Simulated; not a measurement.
# Ni2Ge2As2, r2SCAN +U: a self-consistent calculation at fixed positions

Program: an electronic-structure code (development build), plane waves with its own PAW datasets. The cell is a known structure type with other elements put in, at an estimated volume. It was generated, and needn't be a real material.

## Input

Lengths are in Å, energies in eV and positions fractional. Keys for the starting density, mixing and convergence are left out.

```yaml
crystal:
  lattice:
    - [3.901789, 0.0, 0.0]
    - [0.0, 3.901789, 0.0]
    - [0.0, 0.0, 6.447496]
  atoms:
    - { symbol: Ni, position: [0.0, 0.0, 0.0] }
    - { symbol: Ni, position: [0.5, 0.5, 0.0] }
    - { symbol: Ge, position: [0.0, 0.5, 0.83] }
    - { symbol: Ge, position: [0.5, 0.0, 0.17] }
    - { symbol: As, position: [0.0, 0.5, 0.33] }
    - { symbol: As, position: [0.5, 0.0, 0.67] }
kpoints:
  mp_grid: { grid: [5, 5, 3], shift: [0.0, 0.0, 0.0] }
magnetization:
  spin_polarized: false
scf:
  occupations: { method: gaussian, width: 0.2283 }
  lower_state_search: "off"
hamiltonian:
  pseudopotentials: { kind: paw }
  xc: r2scan
  hubbard:
    projectors: all-electron-ortho-atomic
    sites: [{ species: Ni, l: d, u_eff: 5.53 }]
basis:
  ecutwfc: 500
```

## Result

- Free energy: -30018.2218 eV per cell, -5003.0370 eV per atom (its zero depends on the PAW datasets)
- Energy extrapolated to zero smearing: -30018.1913 eV per cell
- Valence electrons: 94
- k-points at the start of the run: 12
- Spin: not polarised

Electrons near each atom are the smooth valence density's integral over a sphere (radii in Å: Ni 1.38, Ge 1.40, As 1.40). The spheres may overlap, only waves up to 11 Å⁻¹ are summed, and the values aren't ionic charges.

| Atom | Electrons |
|---|---|
| Ni 1 | 18.29 |
| Ni 2 | 18.29 |
| Ge 3 | 13.29 |
| Ge 4 | 13.29 |
| As 5 | 13.68 |
| As 6 | 13.68 |

Eigenvalues of the Hubbard occupation matrices (for one spin):

- Ni 1 3d: 0.87 0.90 0.90 0.94 0.94
- Ni 2 3d: 0.87 0.90 0.90 0.94 0.94

Long-wave Fourier components of the smooth valence density, as its integral over the cell times exp(-iG·r), in electrons:

| h k l | d, Å | Re | Im |
|---|---|---|---|
| 0 0 1 | 6.447 | 32.9 | 0.00 |
| 0 1 1 | 3.338 | 0.00 | 0.79 |
| 0 1 -1 | 3.338 | 0.00 | -0.79 |
| 1 0 1 | 3.338 | 0.00 | -0.79 |
| 1 0 -1 | 3.338 | 0.00 | 0.79 |
| 0 0 2 | 3.224 | 6.43 | 0.00 |
| 1 1 0 | 2.759 | -10.8 | 0.00 |
| 1 -1 0 | 2.759 | -10.8 | 0.00 |
| 1 1 1 | 2.537 | 25.2 | 0.00 |
| 1 1 -1 | 2.537 | 25.2 | 0.00 |
| 1 -1 1 | 2.537 | 25.2 | 0.00 |
| 1 -1 -1 | 2.537 | 25.2 | 0.00 |
| 0 1 2 | 2.485 | 0.00 | -29.2 |
| 0 1 -2 | 2.485 | 0.00 | 29.2 |

This state isn't known to be the ground state.
